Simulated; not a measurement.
# As2Hg2O8, r2SCAN: a self-consistent calculation at fixed positions

Program: an electronic-structure code (development build), plane waves with its own PAW datasets. The cell is a known structure type with other elements put in, at an estimated volume. It was generated, and needn't be a real material.

## Input

Lengths are in Å, energies in eV and positions fractional. Keys for the starting density, mixing and convergence are left out.

```yaml
crystal:
  lattice:
    - [2.685709, 3.987493, 0.0]
    - [2.685709, -3.987493, 0.0]
    - [0.0, 0.0, -7.040091]
  atoms:
    - { symbol: As, position: [0.358, 0.642, 0.75] }
    - { symbol: As, position: [0.642, 0.358, 0.25] }
    - { symbol: Hg, position: [0.0, 0.0, 0.0] }
    - { symbol: Hg, position: [0.0, 0.0, 0.5] }
    - { symbol: O, position: [0.706, 0.766, 0.75] }
    - { symbol: O, position: [0.294, 0.234, 0.25] }
    - { symbol: O, position: [0.766, 0.706, 0.25] }
    - { symbol: O, position: [0.234, 0.294, 0.75] }
    - { symbol: O, position: [0.246, 0.754, 0.93] }
    - { symbol: O, position: [0.754, 0.246, 0.43] }
    - { symbol: O, position: [0.754, 0.246, 0.07] }
    - { symbol: O, position: [0.246, 0.754, 0.57] }
kpoints:
  mp_grid: { grid: [4, 4, 3], shift: [0.0, 0.0, 0.5] }
magnetization:
  spin_polarized: false
scf:
  occupations: { method: methfessel_paxton, width: 0.0603 }
  lower_state_search: "off"
hamiltonian:
  pseudopotentials: { kind: paw }
  xc: r2scan
basis:
  ecutwfc: 500
```

## Result

- Free energy: -41916.8129 eV per cell, -3493.0677 eV per atom (its zero depends on the PAW datasets)
- Energy extrapolated to zero smearing: -41916.8127 eV per cell
- Valence electrons: 118
- k-points at the start of the run: 14
- Spin: not polarised

Electrons near each atom are the smooth valence density's integral over a sphere (radii in Å: As 1.40, Hg 1.40, O 0.95). The spheres may overlap, only waves up to 11 Å⁻¹ are summed, and the values aren't ionic charges.

| Atom | Electrons |
|---|---|
| As 1 | 19.26 |
| As 2 | 19.26 |
| Hg 3 | 18.70 |
| Hg 4 | 18.70 |
| O 5 | 5.98 |
| O 6 | 5.98 |
| O 7 | 5.98 |
| O 8 | 5.98 |
| O 9 | 6.01 |
| O 10 | 6.01 |
| O 11 | 6.01 |
| O 12 | 6.01 |

Long-wave Fourier components of the smooth valence density, as its integral over the cell times exp(-iG·r), in electrons:

| h k l | d, Å | Re | Im |
|---|---|---|---|
| 0 1 0 | 4.455 | 15.1 | 0.00 |
| 1 0 0 | 4.455 | 15.1 | 0.00 |
| 1 -1 0 | 3.987 | 23.3 | 0.00 |
| 0 1 1 | 3.765 | -26.1 | 0.00 |
| 0 1 -1 | 3.765 | 26.1 | 0.00 |
| 1 0 1 | 3.765 | 26.1 | 0.00 |
| 1 0 -1 | 3.765 | -26.1 | 0.00 |
| 0 0 2 | 3.520 | -0.73 | 0.00 |
| 1 -1 1 | 3.470 | -27.4 | 0.00 |
| 1 -1 -1 | 3.470 | 27.4 | 0.00 |
| 0 1 2 | 2.762 | 36.6 | 0.00 |
| 0 1 -2 | 2.762 | 36.6 | 0.00 |
| 1 0 2 | 2.762 | 36.6 | 0.00 |
| 1 0 -2 | 2.762 | 36.6 | 0.00 |

This state isn't known to be the ground state.
